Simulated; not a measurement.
# Ge4Tb2Ag4, PBE: a self-consistent calculation at fixed positions

Program: an electronic-structure code (development build), plane waves with its own PAW datasets. The cell is a known structure type with other elements put in, at an estimated volume. It was generated, and needn't be a real material.

## Input

Lengths are in Å, energies in eV and positions fractional. Keys for the starting density, mixing and convergence are left out.

```yaml
crystal:
  lattice:
    - [4.26519787, 4.26519787, 0.0]
    - [6.3977963, 2.13259843, -5.44556658]
    - [2.13259843, 6.3977963, -5.44556658]
  atoms:
    - { symbol: Ge, position: [0.26, 0.12, 0.12] }
    - { symbol: Ge, position: [0.76, 0.62, 0.62] }
    - { symbol: Ge, position: [0.24, 0.38, 0.38] }
    - { symbol: Ge, position: [0.74, 0.88, 0.88] }
    - { symbol: Tb, position: [0.0, 0.0, 0.0] }
    - { symbol: Tb, position: [0.5, 0.5, 0.5] }
    - { symbol: Ag, position: [0.25, 0.0, 0.5] }
    - { symbol: Ag, position: [0.75, 0.5, 0.0] }
    - { symbol: Ag, position: [0.25, 0.5, 0.0] }
    - { symbol: Ag, position: [0.75, 0.0, 0.5] }
kpoints:
  mp_grid: { grid: [5, 4, 4], shift: [0.5, 0.5, 0.5] }
magnetization:
  spin_polarized: true
scf:
  occupations: { method: fermi_dirac }
hamiltonian:
  pseudopotentials: { kind: paw }
  xc: pbe
basis:
  ecutwfc: 420
```

## Result

- Free energy: -67433.0712 eV per cell, -6743.3071 eV per atom (its zero depends on the PAW datasets)
- Energy extrapolated to zero smearing: -67432.8425 eV per cell
- Valence electrons: 170
- k-points at the start of the run: 40 (the crystal's symmetry wasn't imposed)
- Spin: collinear
- Total spin moment of the cell: about 11.5 μB

Electrons near each atom are the smooth valence density's integral over a sphere (radii in Å: Ge 1.40, Tb 1.40, Ag 1.40). The spheres may overlap, only waves up to 11 Å⁻¹ are summed, and the values aren't ionic charges. The spin moments are the program's own, from other spheres that don't overlap.

| Atom | Electrons | Spin moment, μB |
|---|---|---|
| Ge 1 | 13.13 | -0.02 |
| Ge 2 | 13.13 | -0.02 |
| Ge 3 | 13.13 | -0.02 |
| Ge 4 | 13.13 | -0.02 |
| Tb 5 | 16.68 | 5.75 |
| Tb 6 | 16.68 | 5.75 |
| Ag 7 | 18.31 | -0.01 |
| Ag 8 | 18.31 | -0.01 |
| Ag 9 | 18.31 | -0.01 |
| Ag 10 | 18.31 | -0.01 |

Long-wave Fourier components of the smooth valence density, as its integral over the cell times exp(-iG·r), in electrons:

| h k l | d, Å | Re | Im |
|---|---|---|---|
| 0 1 1 | 5.446 | -31.6 | 0.00 |
| 1 1 0 | 3.971 | -4.81 | 0.00 |
| 1 0 1 | 3.971 | -4.81 | 0.00 |
| 1 2 1 | 3.971 | -4.81 | 0.00 |
| 1 1 2 | 3.971 | -4.81 | 0.00 |
| 0 1 -1 | 3.016 | 11.1 | 0.00 |
| 2 2 2 | 3.016 | 11.1 | 0.00 |
| 1 0 -1 | 2.764 | 45.0 | 0.00 |
| 1 -1 0 | 2.764 | 45.0 | 0.00 |
| 1 3 2 | 2.764 | 45.0 | 0.00 |
| 1 2 3 | 2.764 | 45.0 | 0.00 |
| 0 2 2 | 2.723 | 31.7 | 0.00 |
| 2 1 1 | 2.638 | 68.4 | 0.00 |
| 0 0 2 | 2.638 | 68.4 | 0.00 |

This state isn't known to be the ground state. An open f shell has many self-consistent states, and a run often ends in a higher one.
